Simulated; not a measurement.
# IrY, a composed functional: a self-consistent calculation at fixed positions

Program: an electronic-structure code (development build), plane waves with its own PAW datasets. The cell is a known structure type with other elements put in, at an estimated volume. It was generated, and needn't be a real material.

## Input

Lengths are in Å, energies in eV and positions fractional. Keys for the starting density, mixing and convergence are left out.

```yaml
crystal:
  lattice:
    - [1.5587998, 2.69991944, 0.0]
    - [-1.5587998, 2.69991944, 0.0]
    - [0.0, 0.0, 5.17457982]
  atoms:
    - { symbol: Ir, position: [0.0, 0.0, 0.0] }
    - { symbol: "Y", position: [0.3333, 0.3334, 0.5] }
kpoints:
  mp_grid: { grid: [7, 7, 4], shift: [0.0, 0.0, 0.0] }
magnetization:
  spin_polarized: false
scf:
  occupations: { method: fermi_dirac }
  lower_state_search: "off"
hamiltonian:
  pseudopotentials: { kind: paw }
  xc:
    exchange: { pbe: { weight: 1.0, kappa: 0.674, mu: 0.1931 } }
    correlation: lyp
basis:
  ecutwfc: 420
```

## Result

- Free energy: -15705.8599 eV per cell, -7852.9299 eV per atom (its zero depends on the PAW datasets)
- Energy extrapolated to zero smearing: -15705.8344 eV per cell
- Valence electrons: 28
- k-points at the start of the run: 48
- Spin: not polarised

Electrons near each atom are the smooth valence density's integral over a sphere (radii in Å: Ir 1.40, Y 1.40). The spheres may overlap, only waves up to 11 Å⁻¹ are summed, and the values aren't ionic charges.

| Atom | Electrons |
|---|---|
| Ir 1 | 15.66 |
| Y 2 | 9.10 |

Long-wave Fourier components of the smooth valence density, as its integral over the cell times exp(-iG·r), in electrons:

| h k l | d, Å | Re | Im |
|---|---|---|---|
| 0 0 1 | 5.175 | 5.87 | 0.00 |
| 0 1 0 | 2.700 | 6.62 | -4.01 |
| 1 0 0 | 2.700 | 6.63 | -4.01 |
| 1 1 0 | 2.700 | 6.63 | 4.01 |
| 0 0 2 | 2.587 | 12.7 | 0.00 |
| 0 1 1 | 2.394 | 9.49 | 3.39 |
| 0 1 -1 | 2.394 | 9.49 | 3.39 |
| 1 0 1 | 2.394 | 9.49 | 3.39 |
| 1 0 -1 | 2.394 | 9.49 | 3.39 |
| 1 1 1 | 2.394 | 9.49 | -3.39 |
| 1 1 -1 | 2.394 | 9.49 | -3.39 |
| 0 1 2 | 1.868 | 3.73 | -2.15 |
| 0 1 -2 | 1.868 | 3.73 | -2.15 |
| 1 0 2 | 1.868 | 3.73 | -2.16 |

This state isn't known to be the ground state.
